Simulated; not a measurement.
# Zn8Sb8, PBE: a self-consistent calculation at fixed positions

Program: an electronic-structure code (development build), plane waves with its own PAW datasets. The cell is strained, with displaced atoms. It was generated, and needn't be a real material.

## Input

Lengths are in Å, energies in eV and positions fractional. Keys for the starting density, mixing and convergence are left out.

```yaml
crystal:
  lattice:
    - [6.153861, -0.018102, 0.026842]
    - [-0.022536, 7.661067, 0.00929]
    - [0.035031, 0.009739, 8.241963]
  atoms:
    - { symbol: Zn, position: [0.454883, 0.118316, 0.870547] }
    - { symbol: Zn, position: [0.050732, 0.88196, 0.348069] }
    - { symbol: Zn, position: [0.963306, 0.372114, 0.118551] }
    - { symbol: Zn, position: [0.567519, 0.629888, 0.624312] }
    - { symbol: Zn, position: [0.552445, 0.857721, 0.137982] }
    - { symbol: Zn, position: [0.965212, 0.108113, 0.608691] }
    - { symbol: Zn, position: [0.029949, 0.603653, 0.879028] }
    - { symbol: Zn, position: [0.424927, 0.409267, 0.365159] }
    - { symbol: Sb, position: [0.15409, 0.06051, 0.11468] }
    - { symbol: Sb, position: [0.340318, 0.923303, 0.635044] }
    - { symbol: Sb, position: [0.653167, 0.39586, 0.889575] }
    - { symbol: Sb, position: [0.901765, 0.606447, 0.3762] }
    - { symbol: Sb, position: [0.834754, 0.924106, 0.906712] }
    - { symbol: Sb, position: [0.60976, 0.091641, 0.365456] }
    - { symbol: Sb, position: [0.34771, 0.590654, 0.078277] }
    - { symbol: Sb, position: [0.140407, 0.420241, 0.592032] }
kpoints:
  mp_grid: { grid: [3, 3, 3], shift: [0.5, 0.5, 0.0] }
magnetization:
  spin_polarized: false
scf:
  occupations: { method: fermi_dirac }
  lower_state_search: "off"
hamiltonian:
  pseudopotentials: { kind: paw }
  xc: pbe
basis:
  ecutwfc: 420
```

## Result

- Free energy: -78426.5942 eV per cell, -4901.6621 eV per atom (its zero depends on the PAW datasets)
- Energy extrapolated to zero smearing: -78426.5751 eV per cell
- Valence electrons: 216
- k-points at the start of the run: 14
- Spin: not polarised

Electrons near each atom are the smooth valence density's integral over a sphere (radii in Å: Zn 1.40, Sb 1.40). The spheres may overlap, only waves up to 11 Å⁻¹ are summed, and the values aren't ionic charges.

| Atom | Electrons |
|---|---|
| Zn 1 | 11.38 |
| Zn 2 | 11.49 |
| Zn 3 | 11.19 |
| Zn 4 | 11.06 |
| Zn 5 | 11.38 |
| Zn 6 | 11.13 |
| Zn 7 | 11.24 |
| Zn 8 | 11.18 |
| Sb 9 | 13.24 |
| Sb 10 | 13.15 |
| Sb 11 | 13.19 |
| Sb 12 | 13.25 |
| Sb 13 | 13.17 |
| Sb 14 | 13.10 |
| Sb 15 | 13.24 |
| Sb 16 | 13.21 |

Long-wave Fourier components of the smooth valence density, as its integral over the cell times exp(-iG·r), in electrons:

| h k l | d, Å | Re | Im |
|---|---|---|---|
| 0 0 1 | 8.242 | 5.73 | -4.16 |
| 0 1 0 | 7.661 | 1.79 | 3.57 |
| 1 0 0 | 6.154 | 2.76 | -5.21 |
| 0 1 1 | 5.618 | 4.58 | -0.94 |
| 0 1 -1 | 5.604 | -2.05 | 1.74 |
| 1 0 1 | 4.951 | -6.17 | 1.46 |
| 1 0 -1 | 4.911 | -0.35 | 9.05 |
| 1 -1 0 | 4.811 | -3.22 | -0.75 |
| 1 1 0 | 4.784 | -4.77 | 2.39 |
| 1 -1 1 | 4.165 | -4.63 | -1.24 |
| 1 1 1 | 4.152 | 7.82 | -0.47 |
| 1 -1 -1 | 4.146 | -7.11 | 2.69 |
| 1 1 -1 | 4.123 | -4.50 | -0.82 |
| 0 0 2 | 4.121 | 12.6 | 1.52 |

This state isn't known to be the ground state.
